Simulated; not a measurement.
# HoTl3, r2SCAN: a self-consistent calculation at fixed positions

Program: an electronic-structure code (development build), plane waves with its own PAW datasets. The cell is a known structure type with other elements put in, at an estimated volume. It was generated, and needn't be a real material.

## Input

Lengths are in Å, energies in eV and positions fractional. Keys for the starting density, mixing and convergence are left out.

```yaml
crystal:
  lattice:
    - [4.712033, 0.0, 0.0]
    - [0.0, 4.712033, 0.0]
    - [0.0, 0.0, 4.712033]
  atoms:
    - { symbol: Ho, position: [0.0, 0.0, 0.0] }
    - { symbol: Tl, position: [0.0, 0.5, 0.5] }
    - { symbol: Tl, position: [0.5, 0.0, 0.5] }
    - { symbol: Tl, position: [0.5, 0.5, 0.0] }
kpoints:
  mp_grid: { grid: [4, 4, 4], shift: [0.5, 0.5, 0.5] }
magnetization:
  spin_polarized: false
scf:
  occupations: { method: fermi_dirac }
  lower_state_search: standard
hamiltonian:
  pseudopotentials: { kind: paw }
  xc: r2scan
basis:
  ecutwfc: 500
```

## Result

- Free energy: -45704.8789 eV per cell, -11426.2197 eV per atom (its zero depends on the PAW datasets)
- Energy extrapolated to zero smearing: -45704.6669 eV per cell
- Valence electrons: 60
- k-points at the start of the run: 32 (the crystal's symmetry wasn't imposed)
- Spin: not polarised

Electrons near each atom are the smooth valence density's integral over a sphere (radii in Å: Ho 1.40, Tl 1.40). The spheres may overlap, only waves up to 11 Å⁻¹ are summed, and the values aren't ionic charges.

| Atom | Electrons |
|---|---|
| Ho 1 | 18.89 |
| Tl 2 | 11.35 |
| Tl 3 | 11.35 |
| Tl 4 | 11.35 |

Long-wave Fourier components of the smooth valence density, as its integral over the cell times exp(-iG·r), in electrons:

| h k l | d, Å | Re | Im |
|---|---|---|---|
| 0 0 1 | 4.712 | 7.24 | 0.00 |
| 0 1 0 | 4.712 | 7.24 | 0.00 |
| 1 0 0 | 4.712 | 7.24 | 0.00 |
| 0 1 1 | 3.332 | 6.70 | 0.00 |
| 0 1 -1 | 3.332 | 6.70 | 0.00 |
| 1 0 1 | 3.332 | 6.70 | 0.00 |
| 1 0 -1 | 3.332 | 6.70 | 0.00 |
| 1 1 0 | 3.332 | 6.70 | 0.00 |
| 1 -1 0 | 3.332 | 6.70 | 0.00 |
| 1 1 1 | 2.720 | 31.1 | 0.00 |
| 1 1 -1 | 2.720 | 31.1 | 0.00 |
| 1 -1 1 | 2.720 | 31.1 | 0.00 |
| 1 -1 -1 | 2.720 | 31.1 | 0.00 |
| 0 0 2 | 2.356 | 26.4 | 0.00 |

This state isn't known to be the ground state.
